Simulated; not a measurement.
# Tl7Cl7, r2SCAN: a self-consistent calculation at fixed positions

Program: an electronic-structure code (development build), plane waves with its own PAW datasets. The cell is a slab in vacuum. It was generated, and needn't be a real material.

## Input

Lengths are in Å, energies in eV and positions fractional. Keys for the starting density, mixing and convergence are left out.

```yaml
crystal:
  lattice:
    - [3.863269, 0.0, 0.0]
    - [0.036813, -3.866352, 0.0]
    - [0.0, 0.0, 42.2884425]
  atoms:
    - { symbol: Tl, position: [0.021885, 0.927829, 0.24868681] }
    - { symbol: Tl, position: [0.872957, 0.048752, 0.33809995] }
    - { symbol: Tl, position: [0.032484, 0.05506, 0.42622473] }
    - { symbol: Tl, position: [0.065419, 0.92121, 0.51685536] }
    - { symbol: Tl, position: [0.989279, 0.097442, 0.61297751] }
    - { symbol: Tl, position: [0.965271, 0.023998, 0.7051902] }
    - { symbol: Tl, position: [0.949703, 0.991105, 0.79899946] }
    - { symbol: Cl, position: [0.412274, 0.509146, 0.20100055] }
    - { symbol: Cl, position: [0.509076, 0.560901, 0.29113171] }
    - { symbol: Cl, position: [0.505668, 0.518244, 0.38604918] }
    - { symbol: Cl, position: [0.464877, 0.405705, 0.48039974] }
    - { symbol: Cl, position: [0.468785, 0.51533, 0.56981373] }
    - { symbol: Cl, position: [0.415588, 0.508614, 0.65608409] }
    - { symbol: Cl, position: [0.493655, 0.531265, 0.75077445] }
kpoints:
  mp_grid: { grid: [5, 5, 1], shift: [0.0, 0.5, 0.0] }
magnetization:
  spin_polarized: false
scf:
  occupations: { method: fermi_dirac }
  lower_state_search: "off"
hamiltonian:
  pseudopotentials: { kind: paw }
  xc: r2scan
efield:
  axis: 3
  dipole_correction: true
basis:
  ecutwfc: 500
```

## Result

- Free energy: -87808.4435 eV per cell, -6272.0317 eV per atom (its zero depends on the PAW datasets)
- Energy extrapolated to zero smearing: -87808.3719 eV per cell
- Valence electrons: 140
- k-points at the start of the run: 13
- Spin: not polarised

Electrons near each atom are the smooth valence density's integral over a sphere (radii in Å: Tl 1.40, Cl 1.28). The spheres may overlap, only waves up to 11 Å⁻¹ are summed, and the values aren't ionic charges.

| Atom | Electrons |
|---|---|
| Tl 1 | 11.12 |
| Tl 2 | 11.13 |
| Tl 3 | 11.13 |
| Tl 4 | 11.15 |
| Tl 5 | 11.14 |
| Tl 6 | 11.11 |
| Tl 7 | 11.11 |
| Cl 8 | 6.03 |
| Cl 9 | 6.19 |
| Cl 10 | 6.19 |
| Cl 11 | 6.20 |
| Cl 12 | 6.18 |
| Cl 13 | 6.18 |
| Cl 14 | 6.16 |

Long-wave Fourier components of the smooth valence density, as its integral over the cell times exp(-iG·r), in electrons:

| h k l | d, Å | Re | Im |
|---|---|---|---|
| 0 0 1 | 42.288 | -62.7 | 1.75 |
| 0 0 2 | 21.144 | -26.7 | 2.85 |
| 0 0 3 | 14.096 | 5.54 | -0.32 |
| 0 0 4 | 10.572 | 16.0 | -3.25 |
| 0 0 5 | 8.458 | 8.57 | -3.38 |
| 0 0 6 | 7.048 | -4.43 | 2.89 |
| 0 0 7 | 6.041 | -10.9 | 5.06 |
| 0 0 8 | 5.286 | 0.73 | 1.01 |
| 0 0 9 | 4.699 | -3.52 | -4.57 |
| 0 0 10 | 4.229 | 14.8 | -15.1 |
| 0 1 0 | 3.866 | 24.1 | -1.84 |
| 1 0 0 | 3.863 | 24.7 | -1.57 |
| 0 1 1 | 3.850 | -5.72 | 10.4 |
| 0 1 -1 | 3.850 | -14.6 | 0.41 |

This state isn't known to be the ground state.
